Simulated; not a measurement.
# S4ZnIn2, HSE06: a self-consistent calculation at fixed positions

Program: an electronic-structure code (development build), plane waves with its own PAW datasets. The cell matches entry 8103710 of the Crystallography Open Database, at 1.022 times its volume per atom.

## Input

Lengths are in Å, energies in eV and positions fractional. Keys for the starting density, mixing and convergence are left out.

```yaml
crystal:
  lattice:
    - [3.877382, 0.0, 0.0]
    - [-1.938691, 3.357913, 0.0]
    - [-1.938691, 1.119304, 12.441188]
  atoms:
    - { symbol: S, position: [0.459, 0.541, 0.377] }
    - { symbol: S, position: [0.294, 0.706, 0.882] }
    - { symbol: S, position: [0.872, 0.128, 0.616] }
    - { symbol: S, position: [0.04, 0.96, 0.12] }
    - { symbol: Zn, position: [0.396, 0.604, 0.188] }
    - { symbol: In, position: [0.166, 0.834, 0.498] }
    - { symbol: In, position: [0.937, 0.063, 0.811] }
kpoints:
  mp_grid: { grid: [3, 3, 1], shift: [0, 0, 0] }
magnetization:
  spin_polarized: false
scf:
  occupations: { method: cold, width: 0.0353 }
hamiltonian:
  pseudopotentials: { kind: paw }
  xc: hse06
basis:
  ecutwfc: 420
```

## Result

The hybrid ran on the mesh above. Its free energy and density were then corrected to a 5×5×2 mesh, by adding the change that a PBE run showed between the two meshes.

- Free energy: -18136.8554 eV per cell, -2590.9793 eV per atom (its zero depends on the PAW datasets)
- Valence electrons: 62
- k-points at the start of the run: 4
- Spin: not polarised

Electrons near each atom are the smooth valence density's integral over a sphere (radii in Å: S 1.32, Zn 1.40, In 1.40). The spheres may overlap, only waves up to 11 Å⁻¹ are summed, and the values aren't ionic charges.

| Atom | Electrons |
|---|---|
| S 1 | 5.29 |
| S 2 | 5.44 |
| S 3 | 5.39 |
| S 4 | 5.36 |
| Zn 5 | 11.30 |
| In 6 | 11.28 |
| In 7 | 11.62 |

Long-wave Fourier components of the smooth valence density, as its integral over the cell times exp(-iG·r), in electrons:

| h k l | d, Å | Re | Im |
|---|---|---|---|
| 0 0 1 | 12.441 | -3.26 | 0.18 |
| 0 0 2 | 6.221 | -3.10 | 0.07 |
| 0 0 3 | 4.147 | -26.8 | -0.23 |
| 1 0 0 | 3.344 | 6.04 | -11.7 |
| 0 1 0 | 3.344 | 6.04 | 11.7 |
| 1 -1 -1 | 3.344 | 6.05 | 11.7 |
| 1 0 -1 | 3.305 | 6.66 | -11.9 |
| 0 1 1 | 3.305 | 6.66 | 11.9 |
| 1 -1 0 | 3.305 | 6.66 | 11.9 |
| 0 1 -1 | 3.159 | -10.0 | -16.1 |
| 1 0 1 | 3.159 | -10.0 | 16.1 |
| 1 -1 -2 | 3.159 | -10.0 | -16.1 |
| 0 0 4 | 3.110 | -2.91 | 0.88 |
| 0 1 2 | 3.062 | 4.62 | 6.87 |

This state isn't known to be the ground state.
